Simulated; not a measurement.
# Cu2S2, PBE: a self-consistent calculation at fixed positions

Program: an electronic-structure code (development build), plane waves with its own PAW datasets. The cell is a known structure type with other elements put in, at an estimated volume. It was generated, and needn't be a real material.

## Input

Lengths are in Å, energies in eV and positions fractional. Keys for the starting density, mixing and convergence are left out.

```yaml
crystal:
  lattice:
    - [1.713605, 2.968051, 0.0]
    - [-1.713605, 2.968051, 0.0]
    - [0.0, 0.0, 5.72191]
  atoms:
    - { symbol: Cu, position: [0.0, 0.0, 0.0], spin: 1, spin_axis: [-0.72333, 0.65874, 0.20703] }
    - { symbol: Cu, position: [0.0, 0.0, 0.5], spin: 1, spin_axis: [0.10334, -0.99338, -0.05018] }
    - { symbol: S, position: [0.33333, 0.33334, 0.25] }
    - { symbol: S, position: [0.66666, 0.66667, 0.75] }
kpoints:
  mp_grid: { grid: [6, 6, 3], shift: [0.0, 0.0, 0.0] }
magnetization:
  noncollinear: true
  spin_orbit: false
scf:
  occupations: { method: fermi_dirac }
hamiltonian:
  pseudopotentials: { kind: paw }
  xc: pbe
basis:
  ecutwfc: 420
```

## Result

- Free energy: -15054.5530 eV per cell, -3763.6383 eV per atom (its zero depends on the PAW datasets)
- Energy extrapolated to zero smearing: -15054.5012 eV per cell
- Valence electrons: 50
- k-points at the start of the run: 14
- Spin: spinor wavefunctions, with every site's spin moment under 0.01 μB

Electrons near each atom are the smooth valence density's integral over a sphere (radii in Å: Cu 1.40, S 1.32). The spheres may overlap, only waves up to 11 Å⁻¹ are summed, and the values aren't ionic charges.

| Atom | Electrons |
|---|---|
| Cu 1 | 18.60 |
| Cu 2 | 18.60 |
| S 3 | 5.42 |
| S 4 | 5.42 |

Long-wave Fourier components of the smooth valence density, as its integral over the cell times exp(-iG·r), in electrons:

| h k l | d, Å | Re | Im |
|---|---|---|---|
| 1 0 0 | 2.968 | 26.3 | 0.00 |
| 0 1 0 | 2.968 | 26.3 | 0.00 |
| 1 1 0 | 2.968 | 26.3 | 0.00 |
| 0 0 2 | 2.861 | 23.6 | 0.00 |
| 1 0 1 | 2.635 | -3.48 | 0.00 |
| 1 0 -1 | 2.635 | 3.48 | 0.00 |
| 0 1 1 | 2.635 | -3.48 | 0.00 |
| 0 1 -1 | 2.635 | 3.48 | 0.00 |
| 1 1 1 | 2.635 | 3.48 | 0.00 |
| 1 1 -1 | 2.635 | -3.48 | 0.00 |
| 0 1 2 | 2.060 | 24.2 | 0.00 |
| 0 1 -2 | 2.060 | 24.2 | 0.00 |
| 1 0 2 | 2.060 | 24.2 | 0.00 |
| 1 0 -2 | 2.060 | 24.2 | 0.00 |

This state isn't known to be the ground state.
